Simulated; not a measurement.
# Ca2Ti2N4, a composed functional: a self-consistent calculation at fixed positions

Program: an electronic-structure code (development build), plane waves with its own PAW datasets. The cell is strained, with displaced atoms. It was generated, and needn't be a real material.

## Input

Lengths are in Å, energies in eV and positions fractional. Keys for the starting density, mixing and convergence are left out.

```yaml
crystal:
  lattice:
    - [3.973005, -0.032989, -0.097491]
    - [-0.030279, 3.636288, -0.100207]
    - [-0.186787, -0.209176, 7.921092]
  atoms:
    - { symbol: Ca, position: [0.248515, 0.756332, 0.864845] }
    - { symbol: Ca, position: [0.764427, 0.254755, 0.151461] }
    - { symbol: Ti, position: [0.240266, 0.738387, 0.410899] }
    - { symbol: Ti, position: [0.730204, 0.245806, 0.590132] }
    - { symbol: "N", position: [0.242005, 0.261434, 0.517518] }
    - { symbol: "N", position: [0.754513, 0.756188, 0.481337] }
    - { symbol: "N", position: [0.251926, 0.760801, 0.161435] }
    - { symbol: "N", position: [0.757338, 0.238921, 0.820609] }
kpoints:
  mp_grid: { grid: [5, 5, 3], shift: [0.0, 0.0, 0.5] }
magnetization:
  spin_polarized: false
scf:
  occupations: { method: gaussian, width: 0.0106 }
  lower_state_search: "off"
hamiltonian:
  pseudopotentials: { kind: paw }
  xc: { exchange: { rpbe: 0.8, pbe: 0.2 }, correlation: lda }
basis:
  ecutwfc: 420
```

## Result

- Free energy: -10313.6152 eV per cell, -1289.2019 eV per atom (its zero depends on the PAW datasets)
- Energy extrapolated to zero smearing: -10313.6152 eV per cell
- Valence electrons: 64
- k-points at the start of the run: 38
- Spin: not polarised

Electrons near each atom are the smooth valence density's integral over a sphere (radii in Å: Ca 1.40, Ti 1.40, N 1.02). The spheres may overlap, only waves up to 11 Å⁻¹ are summed, and the values aren't ionic charges.

| Atom | Electrons |
|---|---|
| Ca 1 | 8.48 |
| Ca 2 | 8.43 |
| Ti 3 | 11.68 |
| Ti 4 | 11.95 |
| N 5 | 5.05 |
| N 6 | 5.05 |
| N 7 | 4.82 |
| N 8 | 4.88 |

Long-wave Fourier components of the smooth valence density, as its integral over the cell times exp(-iG·r), in electrons:

| h k l | d, Å | Re | Im |
|---|---|---|---|
| 0 0 1 | 7.905 | -12.3 | -0.27 |
| 1 0 0 | 3.969 | 0.61 | -0.08 |
| 0 0 2 | 3.953 | 7.94 | -0.20 |
| 0 1 0 | 3.632 | 0.11 | -0.01 |
| 1 0 -1 | 3.619 | 5.56 | 0.12 |
| 1 0 1 | 3.480 | -4.31 | -1.88 |
| 0 1 -1 | 3.371 | -5.80 | 0.18 |
| 0 1 1 | 3.234 | 7.09 | 1.57 |
| 1 0 -2 | 2.872 | -16.0 | -2.73 |
| 0 1 -2 | 2.750 | 17.9 | 1.91 |
| 1 0 2 | 2.735 | 15.1 | -0.90 |
| 1 -1 0 | 2.705 | -23.6 | 0.11 |
| 1 1 0 | 2.655 | 23.1 | 1.24 |
| 0 0 3 | 2.635 | -19.8 | 0.21 |

This state isn't known to be the ground state.
